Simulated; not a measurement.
# P6La2, a composed functional: a self-consistent calculation at fixed positions

Program: an electronic-structure code (development build), plane waves with its own PAW datasets. The cell is a known structure type with other elements put in, then strained and with its atoms displaced. It was generated, and needn't be a real material.

## Input

Lengths are in Å, energies in eV and positions fractional. Keys for the starting density, mixing and convergence are left out.

```yaml
crystal:
  lattice:
    - [4.642791, 3.563386, 0.00232]
    - [4.730371, -3.673932, -0.00916]
    - [2.311082, -0.035433, -5.242438]
  atoms:
    - { symbol: P, position: [0.008691, 0.00616, 0.685372] }
    - { symbol: P, position: [0.992774, 0.99107, 0.315232] }
    - { symbol: La, position: [0.329647, 0.339305, 0.85267] }
    - { symbol: La, position: [0.654837, 0.657831, 0.149323] }
    - { symbol: P, position: [0.398431, 0.885346, 0.679081] }
    - { symbol: P, position: [0.116798, 0.601319, 0.328685] }
    - { symbol: P, position: [0.595528, 0.1106, 0.32212] }
    - { symbol: P, position: [0.880333, 0.399785, 0.680534] }
kpoints:
  mp_grid: { grid: [4, 3, 4], shift: [0.0, 0.0, 0.0] }
magnetization:
  spin_polarized: false
scf:
  occupations: { method: gaussian, width: 0.1736 }
  lower_state_search: "off"
hamiltonian:
  pseudopotentials: { kind: paw }
  xc: { exchange: { rpw86: 0.51, slater: 0.49 }, correlation: lyp }
basis:
  ecutwfc: 420
```

## Result

- Free energy: -16765.1379 eV per cell, -2095.6422 eV per atom (its zero depends on the PAW datasets)
- Energy extrapolated to zero smearing: -16765.0989 eV per cell
- Valence electrons: 52
- k-points at the start of the run: 26
- Spin: not polarised

Electrons near each atom are the smooth valence density's integral over a sphere (radii in Å: P 1.39, La 1.40). The spheres may overlap, only waves up to 11 Å⁻¹ are summed, and the values aren't ionic charges.

| Atom | Electrons |
|---|---|
| P 1 | 4.80 |
| P 2 | 4.80 |
| La 3 | 8.19 |
| La 4 | 8.18 |
| P 5 | 4.74 |
| P 6 | 4.69 |
| P 7 | 4.70 |
| P 8 | 4.67 |

Long-wave Fourier components of the smooth valence density, as its integral over the cell times exp(-iG·r), in electrons:

| h k l | d, Å | Re | Im |
|---|---|---|---|
| 0 1 0 | 5.586 | -1.48 | 0.08 |
| 1 0 0 | 5.474 | -1.36 | -0.50 |
| 0 0 1 | 5.241 | -0.11 | 0.06 |
| 0 1 1 | 4.458 | 2.36 | -0.24 |
| 1 0 1 | 4.387 | 2.38 | 0.43 |
| 1 1 0 | 4.286 | -2.16 | -0.35 |
| 1 1 1 | 4.269 | -2.47 | -0.63 |
| 1 -1 0 | 3.618 | 5.47 | 0.27 |
| 0 1 -1 | 3.398 | -11.1 | -0.16 |
| 1 0 -1 | 3.379 | -10.9 | -0.50 |
| 1 -1 -1 | 2.982 | 6.48 | 0.30 |
| 1 -1 1 | 2.973 | 6.36 | 0.14 |
| 1 2 1 | 2.865 | 3.95 | 0.44 |
| 2 1 1 | 2.815 | 3.22 | 0.34 |

This state isn't known to be the ground state.
